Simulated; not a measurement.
# CuO4Pr2, PBE +U: a self-consistent calculation at fixed positions

Program: an electronic-structure code (development build), plane waves with its own PAW datasets. The cell matches entry 1539848 of the Crystallography Open Database, at 0.978 times its volume per atom.

## Input

Lengths are in Å, energies in eV and positions fractional. Keys for the starting density, mixing and convergence are left out.

```yaml
crystal:
  lattice:
    - [-1.96617039, 1.96617039, 6.06204851]
    - [1.96617039, -1.96617039, 6.06204851]
    - [1.96617039, 1.96617039, -6.06204851]
  atoms:
    - { symbol: Cu, position: [0.0, 0.0, 0.0], spin: 1.0 }
    - { symbol: O, position: [0.5, 0.0, 0.5] }
    - { symbol: O, position: [0.0, 0.5, 0.5] }
    - { symbol: O, position: [0.75, 0.25, 0.5] }
    - { symbol: O, position: [0.25, 0.75, 0.5] }
    - { symbol: Pr, position: [0.3512, 0.3512, 0.0], spin: 2.0 }
    - { symbol: Pr, position: [0.6488, 0.6488, 0.0], spin: 2.0 }
kpoints:
  mp_grid: { grid: [5, 5, 6], shift: [0.0, 0.0, 0.0] }
magnetization:
  spin_polarized: true
scf:
  occupations: { method: fermi_dirac }
hamiltonian:
  pseudopotentials: { kind: paw }
  xc: pbe
  hubbard:
    projectors: all-electron-ortho-atomic
    sites:
      - { species: Cu, l: d, u: 1.88, j: 0.52 }
      - { species: Pr, l: f, u: 3.83, j: 0.71 }
total_charge: -1
basis:
  ecutwfc: 420
```

## Result

- Free energy: -22757.7961 eV per cell, -3251.1137 eV per atom (its zero depends on the PAW datasets)
- Energy extrapolated to zero smearing: -22757.7665 eV per cell
- Valence electrons: 70
- k-points at the start of the run: 76 (the crystal's symmetry wasn't imposed)
- Spin: collinear
- Total spin moment of the cell: about 4.2 μB

Electrons near each atom are the smooth valence density's integral over a sphere (radii in Å: Cu 1.40, O 0.95, Pr 1.40). The spheres may overlap, only waves up to 11 Å⁻¹ are summed, and the values aren't ionic charges. The spin moments are the program's own, from other spheres that don't overlap.

| Atom | Electrons | Spin moment, μB |
|---|---|---|
| Cu 1 | 19.28 | 0.00 |
| O 2 | 5.71 | -0.01 |
| O 3 | 5.71 | -0.01 |
| O 4 | 5.79 | -0.01 |
| O 5 | 5.79 | -0.02 |
| Pr 6 | 10.62 | 1.94 |
| Pr 7 | 10.62 | 1.94 |

Long-wave Fourier components of the smooth valence density, as its integral over the cell times exp(-iG·r), in electrons:

| h k l | d, Å | Re | Im |
|---|---|---|---|
| 1 1 -1 | 6.062 | 11.6 | 0.00 |
| 0 1 0 | 3.740 | 7.08 | 0.00 |
| 0 1 -1 | 3.740 | 7.08 | 0.00 |
| 1 0 0 | 3.740 | 7.08 | 0.00 |
| 1 0 -1 | 3.740 | 7.08 | 0.00 |
| 2 2 -2 | 3.031 | 23.4 | 0.00 |
| 1 2 -2 | 2.818 | 24.0 | 0.00 |
| 1 2 -1 | 2.818 | 24.0 | 0.00 |
| 2 1 -2 | 2.818 | 24.0 | 0.00 |
| 2 1 -1 | 2.818 | 24.0 | 0.00 |
| 0 0 1 | 2.781 | 6.90 | 0.00 |
| 1 -1 0 | 2.781 | 6.90 | 0.00 |
| 0 2 -1 | 2.527 | 10.9 | 0.00 |
| 1 1 0 | 2.527 | 10.9 | 0.00 |

This state isn't known to be the ground state. An open f shell has many self-consistent states, and a run often ends in a higher one.
